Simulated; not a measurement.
# As2S4Li2, a composed functional: a self-consistent calculation at fixed positions

Program: an electronic-structure code (development build), plane waves with its own PAW datasets. The cell is a known structure type with other elements put in, at an estimated volume. It was generated, and needn't be a real material.

## Input

Lengths are in Å, energies in eV and positions fractional. Keys for the starting density, mixing and convergence are left out.

```yaml
crystal:
  lattice:
    - [0.0, 5.306575, 0.0]
    - [5.882725, -2.653288, 0.0]
    - [2.087699, 0.0, -4.890525]
  atoms:
    - { symbol: As, position: [0.56712, 0.56902, 0.66451] }
    - { symbol: As, position: [0.0019, 0.56902, 0.16451] }
    - { symbol: S, position: [0.52784, 0.4883, 0.26396] }
    - { symbol: S, position: [0.96046, 0.4883, 0.76396] }
    - { symbol: S, position: [0.75356, 0.97984, 0.50724] }
    - { symbol: S, position: [0.22628, 0.97984, 0.00724] }
    - { symbol: Li, position: [0.741, 0.0, 0.999] }
    - { symbol: Li, position: [0.259, 0.0, 0.499] }
kpoints:
  mp_grid: { grid: [4, 4, 4], shift: [0.0, 0.5, 0.5] }
magnetization:
  spin_polarized: false
scf:
  occupations: { method: gaussian, width: 0.1778 }
  lower_state_search: "off"
hamiltonian:
  pseudopotentials: { kind: paw }
  xc: { exchange: r2scan, correlation: pbesol }
basis:
  ecutwfc: 500
```

## Result

- Free energy: -13791.4147 eV per cell, -1723.9268 eV per atom (its zero depends on the PAW datasets)
- Energy extrapolated to zero smearing: -13791.4147 eV per cell
- Valence electrons: 60
- k-points at the start of the run: 20
- Spin: not polarised

Electrons near each atom are the smooth valence density's integral over a sphere (radii in Å: As 1.40, S 1.32, Li 1.40). The spheres may overlap, only waves up to 11 Å⁻¹ are summed, and the values aren't ionic charges.

| Atom | Electrons |
|---|---|
| As 1 | 14.04 |
| As 2 | 14.04 |
| S 3 | 5.37 |
| S 4 | 5.37 |
| S 5 | 5.40 |
| S 6 | 5.40 |
| Li 7 | 2.59 |
| Li 8 | 2.59 |

Long-wave Fourier components of the smooth valence density, as the integral over the cell of the density times exp(-iG·r), in electrons:

| h k l | d, Å | Re | Im |
|---|---|---|---|
| 0 1 0 | 5.410 | -18.3 | 11.3 |
| 1 0 0 | 4.764 | 1.51 | 6.72 |
| 1 -1 0 | 4.764 | 1.51 | -6.72 |
| 1 0 1 | 3.752 | 7.36 | -17.0 |
| 1 -1 -1 | 3.752 | -7.36 | -17.0 |
| 1 0 -1 | 3.151 | 15.1 | 7.26 |
| 1 -1 1 | 3.151 | -15.1 | 7.26 |
| 1 1 1 | 3.020 | 3.11 | 12.6 |
| 1 -2 -1 | 3.020 | -3.11 | 12.6 |
| 1 1 0 | 2.983 | -2.05 | -4.19 |
| 1 -2 0 | 2.983 | -2.05 | 4.19 |
| 0 2 0 | 2.705 | 24.0 | -12.2 |
| 2 -1 0 | 2.653 | -28.0 | 0.00 |
| 0 1 2 | 2.653 | 26.4 | 10.6 |

This state isn't known to be the ground state.
